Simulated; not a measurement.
# Os2Ga4, PBE: a self-consistent calculation at fixed positions

Program: an electronic-structure code (development build), plane waves with its own PAW datasets. The cell matches entry 1522721 of the Crystallography Open Database, at 1.033 times its volume per atom.

## Input

Lengths are in Å, energies in eV and positions fractional. Keys for the starting density, mixing and convergence are left out.

```yaml
crystal:
  lattice:
    - [0.0, 4.792124, 0.0]
    - [0.0, -2.396062, 4.421594]
    - [4.166317, 2.396062, 0.0]
  atoms:
    - { symbol: Os, position: [0.0, 0.0, 0.0] }
    - { symbol: Os, position: [0.25, 0.5, 0.5] }
    - { symbol: Ga, position: [0.67, 0.0, 0.66] }
    - { symbol: Ga, position: [0.33, 0.0, 0.34] }
    - { symbol: Ga, position: [0.58, 0.5, 0.84] }
    - { symbol: Ga, position: [0.92, 0.5, 0.16] }
kpoints:
  mp_grid: { grid: [5, 4, 4], shift: [0.0, 0.0, 0.0] }
magnetization:
  spin_polarized: false
scf:
  occupations: { method: fermi_dirac }
  lower_state_search: "off"
hamiltonian:
  pseudopotentials: { kind: paw }
  xc: pbe
basis:
  ecutwfc: 420
```

## Result

- Free energy: -37902.0284 eV per cell, -6317.0047 eV per atom (its zero depends on the PAW datasets)
- Energy extrapolated to zero smearing: -37902.0264 eV per cell
- Valence electrons: 84
- k-points at the start of the run: 42
- Spin: not polarised

Electrons near each atom are the smooth valence density's integral over a sphere (radii in Å: Os 1.40, Ga 1.40). The spheres may overlap, only waves up to 11 Å⁻¹ are summed, and the values aren't ionic charges.

| Atom | Electrons |
|---|---|
| Os 1 | 14.90 |
| Os 2 | 14.90 |
| Ga 3 | 12.40 |
| Ga 4 | 12.40 |
| Ga 5 | 12.40 |
| Ga 6 | 12.40 |

Long-wave Fourier components of the smooth valence density, as its integral over the cell times exp(-iG·r), in electrons:

| h k l | d, Å | Re | Im |
|---|---|---|---|
| 1 0 0 | 3.760 | 1.31 | -1.31 |
| 1 0 1 | 3.760 | 1.31 | 1.31 |
| 1 -1 0 | 3.760 | 1.31 | 1.31 |
| 1 -1 1 | 3.760 | 1.31 | -1.31 |
| 0 1 1 | 3.032 | -1.13 | 0.00 |
| 0 1 -1 | 3.032 | -1.13 | 0.00 |
| 1 1 0 | 2.404 | -0.73 | -0.73 |
| 1 1 1 | 2.404 | -0.73 | 0.73 |
| 1 -2 0 | 2.404 | -0.73 | 0.73 |
| 1 -2 1 | 2.404 | -0.73 | -0.73 |
| 1 0 2 | 2.319 | 22.0 | -22.0 |
| 1 0 -1 | 2.319 | 22.0 | 22.0 |
| 1 -1 2 | 2.319 | 22.0 | 22.0 |
| 1 -1 -1 | 2.319 | 22.0 | -22.0 |

This state isn't known to be the ground state.
